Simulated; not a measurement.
# Zn2F4, PBEsol: a self-consistent calculation at fixed positions

Program: an electronic-structure code (development build), plane waves with its own PAW datasets. The cell is strained, with displaced atoms. It was generated, and needn't be a real material.

## Input

Lengths are in Å, energies in eV and positions fractional. Keys for the starting density, mixing and convergence are left out.

```yaml
crystal:
  lattice:
    - [4.604446, -0.049612, -0.029754]
    - [-0.049612, 4.677389, -0.018689]
    - [-0.019819, -0.012448, 3.070415]
  atoms:
    - { symbol: Zn, position: [0.040381, 0.02272, 0.981384] }
    - { symbol: Zn, position: [0.490695, 0.520291, 0.525497] }
    - { symbol: F, position: [0.328947, 0.332366, 0.986903] }
    - { symbol: F, position: [0.21503, 0.813143, 0.494923] }
    - { symbol: F, position: [0.709655, 0.692075, 0.047426] }
    - { symbol: F, position: [0.825197, 0.220826, 0.54732] }
kpoints:
  mp_grid: { grid: [4, 4, 6], shift: [0.0, 0.5, 0.0] }
magnetization:
  spin_polarized: false
scf:
  occupations: { method: fermi_dirac, width: 0.0182 }
  lower_state_search: "off"
hamiltonian:
  pseudopotentials: { kind: paw }
  xc: pbesol
basis:
  ecutwfc: 420
```

## Result

- Free energy: -9765.6219 eV per cell, -1627.6036 eV per atom (its zero depends on the PAW datasets)
- Energy extrapolated to zero smearing: -9765.6219 eV per cell
- Valence electrons: 52
- k-points at the start of the run: 48
- Spin: not polarised

Electrons near each atom are the smooth valence density's integral over a sphere (radii in Å: Zn 1.40, F 0.96). The spheres may overlap, only waves up to 11 Å⁻¹ are summed, and the values aren't ionic charges.

| Atom | Electrons |
|---|---|
| Zn 1 | 11.73 |
| Zn 2 | 12.18 |
| F 3 | 6.79 |
| F 4 | 6.75 |
| F 5 | 6.72 |
| F 6 | 6.72 |

Long-wave Fourier components of the smooth valence density, as its integral over the cell times exp(-iG·r), in electrons:

| h k l | d, Å | Re | Im |
|---|---|---|---|
| 0 1 0 | 4.676 | -1.84 | -0.12 |
| 1 0 0 | 4.603 | -0.64 | -2.96 |
| 1 -1 0 | 3.316 | 19.5 | 0.35 |
| 1 1 0 | 3.246 | 20.1 | -5.06 |
| 0 0 1 | 3.070 | 0.03 | 2.62 |
| 0 1 -1 | 2.576 | 4.89 | -2.03 |
| 1 0 -1 | 2.570 | 7.57 | -1.06 |
| 0 1 1 | 2.557 | 11.4 | -1.64 |
| 1 0 1 | 2.539 | 8.77 | -0.17 |
| 0 2 0 | 2.338 | 0.69 | -1.35 |
| 2 0 0 | 2.302 | 0.20 | 0.69 |
| 1 -1 -1 | 2.257 | 17.1 | -2.56 |
| 1 -1 1 | 2.249 | 14.7 | -2.41 |
| 1 1 -1 | 2.247 | -14.5 | -2.82 |

This state isn't known to be the ground state.
